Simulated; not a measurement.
# Re2HoTl2, r2SCAN: a self-consistent calculation at fixed positions

Program: an electronic-structure code (development build), plane waves with its own PAW datasets. The cell is a known structure type with other elements put in, at an estimated volume. It was generated, and needn't be a real material.

## Input

Lengths are in Å, energies in eV and positions fractional. Keys for the starting density, mixing and convergence are left out.

```yaml
crystal:
  lattice:
    - [0.0, 4.434634, 0.0]
    - [4.434634, 0.0, 0.0]
    - [2.217317, 2.217317, -5.364241]
  atoms:
    - { symbol: Re, position: [0.75, 0.25, 0.5] }
    - { symbol: Re, position: [0.25, 0.75, 0.5] }
    - { symbol: Ho, position: [0.0, 0.0, 0.0] }
    - { symbol: Tl, position: [0.39, 0.39, 0.22] }
    - { symbol: Tl, position: [0.61, 0.61, 0.78] }
kpoints:
  mp_grid: { grid: [5, 5, 4], shift: [0.5, 0.5, 0.0] }
magnetization:
  spin_polarized: false
scf:
  occupations: { method: fermi_dirac, width: 0.113 }
hamiltonian:
  pseudopotentials: { kind: paw }
  xc: r2scan
basis:
  ecutwfc: 500
```

## Result

- Free energy: -56001.1437 eV per cell, -11200.2287 eV per atom (its zero depends on the PAW datasets)
- Energy extrapolated to zero smearing: -56000.8450 eV per cell
- Valence electrons: 77
- k-points at the start of the run: 51 (the crystal's symmetry wasn't imposed)
- Spin: not polarised

Electrons near each atom are the smooth valence density's integral over a sphere (radii in Å: Re 1.40, Ho 1.40, Tl 1.40). The spheres may overlap, only waves up to 11 Å⁻¹ are summed, and the values aren't ionic charges.

| Atom | Electrons |
|---|---|
| Re 1 | 13.52 |
| Re 2 | 13.52 |
| Ho 3 | 18.81 |
| Tl 4 | 11.94 |
| Tl 5 | 11.94 |

Long-wave Fourier components of the smooth valence density, as its integral over the cell times exp(-iG·r), in electrons:

| h k l | d, Å | Re | Im |
|---|---|---|---|
| 0 0 1 | 5.364 | -2.91 | 0.00 |
| 0 1 0 | 4.098 | 2.14 | 0.00 |
| 0 1 1 | 4.098 | 2.14 | 0.00 |
| 1 0 0 | 4.098 | 2.14 | 0.00 |
| 1 0 1 | 4.098 | 2.14 | 0.00 |
| 1 1 1 | 3.136 | 11.2 | 0.00 |
| 1 -1 0 | 3.136 | 11.2 | 0.00 |
| 0 1 2 | 2.784 | 18.8 | 0.00 |
| 0 1 -1 | 2.784 | 18.9 | 0.00 |
| 1 0 2 | 2.784 | 18.8 | 0.00 |
| 1 0 -1 | 2.784 | 18.8 | 0.00 |
| 1 1 0 | 2.707 | 29.4 | 0.00 |
| 1 1 2 | 2.707 | 29.4 | 0.00 |
| 1 -1 1 | 2.707 | 29.4 | 0.00 |

This state isn't known to be the ground state.
